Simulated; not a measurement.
# Ga3Ta, PBEsol: a self-consistent calculation at fixed positions

Program: an electronic-structure code (development build), plane waves with its own PAW datasets. The cell is a known structure type with other elements put in, then strained and with its atoms displaced. It was generated, and needn't be a real material.

## Input

Lengths are in Å, energies in eV and positions fractional. Keys for the starting density, mixing and convergence are left out.

```yaml
crystal:
  lattice:
    - [4.062777, 0.004948, -0.013658]
    - [0.004948, 4.070456, -0.000478]
    - [-0.013658, -0.000478, 4.07783]
  atoms:
    - { symbol: Ga, position: [0.007563, 0.543585, 0.461961] }
    - { symbol: Ga, position: [0.51099, 0.985102, 0.510307] }
    - { symbol: Ga, position: [0.492319, 0.476751, 0.958854] }
    - { symbol: Ta, position: [0.96253, 0.018586, 0.965821] }
kpoints:
  mp_grid: { grid: [5, 5, 5], shift: [0.5, 0.0, 0.0] }
magnetization:
  spin_polarized: false
scf:
  occupations: { method: cold, width: 0.0928 }
  lower_state_search: "off"
hamiltonian:
  pseudopotentials: { kind: paw }
  xc: pbesol
basis:
  ecutwfc: 420
```

## Result

- Free energy: -21035.8313 eV per cell, -5258.9578 eV per atom (its zero depends on the PAW datasets)
- Energy extrapolated to zero smearing: -21035.8311 eV per cell
- Valence electrons: 52
- k-points at the start of the run: 63
- Spin: not polarised

Electrons near each atom are the smooth valence density's integral over a sphere (radii in Å: Ga 1.40, Ta 1.40). The spheres may overlap, only waves up to 11 Å⁻¹ are summed, and the values aren't ionic charges.

| Atom | Electrons |
|---|---|
| Ga 1 | 12.15 |
| Ga 2 | 12.21 |
| Ga 3 | 12.15 |
| Ta 4 | 11.10 |

Long-wave Fourier components of the smooth valence density, as its integral over the cell times exp(-iG·r), in electrons:

| h k l | d, Å | Re | Im |
|---|---|---|---|
| 0 0 1 | 4.078 | -1.95 | 2.76 |
| 0 1 0 | 4.070 | -1.32 | 1.25 |
| 1 0 0 | 4.063 | -1.94 | 1.81 |
| 1 0 -1 | 2.888 | -2.12 | 4.49 |
| 0 1 -1 | 2.881 | -4.03 | -6.82 |
| 0 1 1 | 2.881 | -2.03 | -3.45 |
| 1 1 0 | 2.879 | -2.45 | 5.08 |
| 1 -1 0 | 2.872 | -2.82 | 0.74 |
| 1 0 1 | 2.869 | -2.87 | -2.83 |
| 1 1 -1 | 2.357 | 26.8 | -4.40 |
| 1 -1 -1 | 2.353 | 27.4 | -2.95 |
| 1 1 1 | 2.346 | 26.8 | 3.96 |
| 1 -1 1 | 2.343 | 26.0 | 5.43 |
| 0 0 2 | 2.039 | 22.4 | 7.24 |

This state isn't known to be the ground state.
